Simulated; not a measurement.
# O6Cd2Si2, PBE with spin-orbit coupling: a self-consistent calculation at fixed positions

Program: an electronic-structure code (development build), plane waves with its own PAW datasets. The cell is a known structure type with other elements put in, at an estimated volume. It was generated, and needn't be a real material.

## Input

Lengths are in Å, energies in eV and positions fractional. Keys for the starting density, mixing and convergence are left out.

```yaml
crystal:
  lattice:
    - [2.491686, 4.315727, 0.0]
    - [-2.491686, 4.315727, 0.0]
    - [0.0, -2.877148, 4.864652]
  atoms:
    - { symbol: O, position: [0.5621, 0.9638, 0.7149] }
    - { symbol: O, position: [0.189, 0.5621, 0.7149] }
    - { symbol: O, position: [0.9638, 0.189, 0.7149] }
    - { symbol: O, position: [0.4379, 0.0362, 0.2851] }
    - { symbol: O, position: [0.811, 0.4379, 0.2851] }
    - { symbol: O, position: [0.0362, 0.811, 0.2851] }
    - { symbol: Cd, position: [0.36694, 0.36694, 0.10082] }
    - { symbol: Cd, position: [0.63306, 0.63306, 0.89918] }
    - { symbol: Si, position: [0.15927, 0.15927, 0.47781] }
    - { symbol: Si, position: [0.84073, 0.84073, 0.52219] }
kpoints:
  mp_grid: { grid: [4, 4, 4], shift: [0.0, 0.0, 0.0] }
magnetization:
  noncollinear: true
  spin_orbit: true
scf:
  occupations: { method: fermi_dirac, width: 0.0597 }
hamiltonian:
  pseudopotentials: { kind: paw_fr }
  xc: pbe
basis:
  ecutwfc: 420
```

## Result

- Free energy: -21194.7332 eV per cell, -2119.4733 eV per atom (its zero depends on the PAW datasets)
- Energy extrapolated to zero smearing: -21194.7332 eV per cell
- Valence electrons: 84
- k-points at the start of the run: 64 (the crystal's symmetry wasn't imposed)
- Spin: spinor wavefunctions, with every site's spin moment under 0.01 μB

Electrons near each atom are the smooth valence density's integral over a sphere (radii in Å: O 0.95, Cd 1.40, Si 1.40). The spheres may overlap, only waves up to 11 Å⁻¹ are summed, and the values aren't ionic charges.

| Atom | Electrons |
|---|---|
| O 1 | 5.80 |
| O 2 | 5.80 |
| O 3 | 5.80 |
| O 4 | 5.80 |
| O 5 | 5.80 |
| O 6 | 5.80 |
| Cd 7 | 18.92 |
| Cd 8 | 18.92 |
| Si 9 | 5.21 |
| Si 10 | 5.21 |

Long-wave Fourier components of the smooth valence density, as the integral over the cell of the density times exp(-iG·r), in electrons:

| h k l | d, Å | Re | Im |
|---|---|---|---|
| 0 0 1 | 4.865 | 15.6 | 0.00 |
| 0 1 0 | 4.139 | -14.9 | 0.00 |
| 1 0 0 | 4.139 | -14.9 | 0.00 |
| 1 1 -1 | 4.139 | -14.9 | 0.00 |
| 1 1 0 | 3.715 | -8.37 | 0.00 |
| 0 1 -1 | 3.715 | -8.37 | 0.00 |
| 1 0 -1 | 3.715 | -8.37 | 0.00 |
| 0 1 1 | 2.786 | -24.1 | 0.00 |
| 1 0 1 | 2.786 | -24.1 | 0.00 |
| 1 1 -2 | 2.786 | -24.1 | 0.00 |
| 1 2 -1 | 2.492 | 13.7 | 0.00 |
| 2 1 -1 | 2.492 | 13.7 | 0.00 |
| 1 -1 0 | 2.492 | 13.7 | 0.00 |
| 0 0 2 | 2.432 | -13.0 | 0.00 |

This state isn't known to be the ground state.
